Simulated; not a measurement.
# Zr4S4, PBE: a self-consistent calculation at fixed positions

Program: an electronic-structure code (development build), plane waves with its own PAW datasets. The cell is strained, with displaced atoms. It was generated, and needn't be a real material.

## Input

Lengths are in Å, energies in eV and positions fractional. Keys for the starting density, mixing and convergence are left out.

```yaml
crystal:
  lattice:
    - [-2.632285, 2.730907, 5.289904]
    - [2.72901, -2.577137, 5.261381]
    - [2.713776, 2.68715, 0.062624]
  atoms:
    - { symbol: Zr, position: [0.984418, 0.001792, 0.001842] }
    - { symbol: Zr, position: [0.970534, 0.494316, 0.501625] }
    - { symbol: Zr, position: [0.491952, 0.996126, 0.508795] }
    - { symbol: Zr, position: [0.486736, 0.504271, 0.015465] }
    - { symbol: S, position: [0.272023, 0.249186, 0.019665] }
    - { symbol: S, position: [0.255478, 0.756751, 0.469845] }
    - { symbol: S, position: [0.769817, 0.245187, 0.456837] }
    - { symbol: S, position: [0.739751, 0.749637, 0.039695] }
kpoints:
  mp_grid: { grid: [3, 3, 5], shift: [0.0, 0.0, 0.5] }
magnetization:
  spin_polarized: false
scf:
  occupations: { method: fermi_dirac }
  lower_state_search: "off"
hamiltonian:
  pseudopotentials: { kind: paw }
  xc: pbe
basis:
  ecutwfc: 420
```

## Result

- Free energy: -20353.9473 eV per cell, -2544.2434 eV per atom (its zero depends on the PAW datasets)
- Energy extrapolated to zero smearing: -20353.8504 eV per cell
- Valence electrons: 72
- k-points at the start of the run: 23
- Spin: not polarised

Electrons near each atom are the smooth valence density's integral over a sphere (radii in Å: Zr 1.40, S 1.32). The spheres may overlap, only waves up to 11 Å⁻¹ are summed, and the values aren't ionic charges.

| Atom | Electrons |
|---|---|
| Zr 1 | 10.07 |
| Zr 2 | 10.09 |
| Zr 3 | 10.09 |
| Zr 4 | 10.10 |
| S 5 | 5.57 |
| S 6 | 5.58 |
| S 7 | 5.67 |
| S 8 | 5.61 |

Long-wave Fourier components of the smooth valence density, as its integral over the cell times exp(-iG·r), in electrons:

| h k l | d, Å | Re | Im |
|---|---|---|---|
| 1 0 0 | 6.159 | -0.73 | 1.49 |
| 0 1 0 | 6.113 | 0.38 | 0.03 |
| 1 1 0 | 5.273 | 0.24 | -1.90 |
| 0 0 1 | 3.817 | 0.02 | -3.42 |
| 1 -1 0 | 3.772 | -0.01 | 0.57 |
| 0 1 1 | 3.279 | -0.04 | 0.85 |
| 1 0 1 | 3.261 | -0.17 | -0.48 |
| 1 0 -1 | 3.228 | -1.30 | -1.03 |
| 0 1 -1 | 3.199 | -0.32 | -0.76 |
| 2 1 0 | 3.196 | 1.95 | -1.60 |
| 1 2 0 | 3.177 | 0.53 | 1.27 |
| 1 1 1 | 3.142 | 13.6 | 2.13 |
| 2 0 0 | 3.079 | 12.9 | 6.49 |
| 0 2 0 | 3.057 | 13.2 | 0.30 |

This state isn't known to be the ground state.
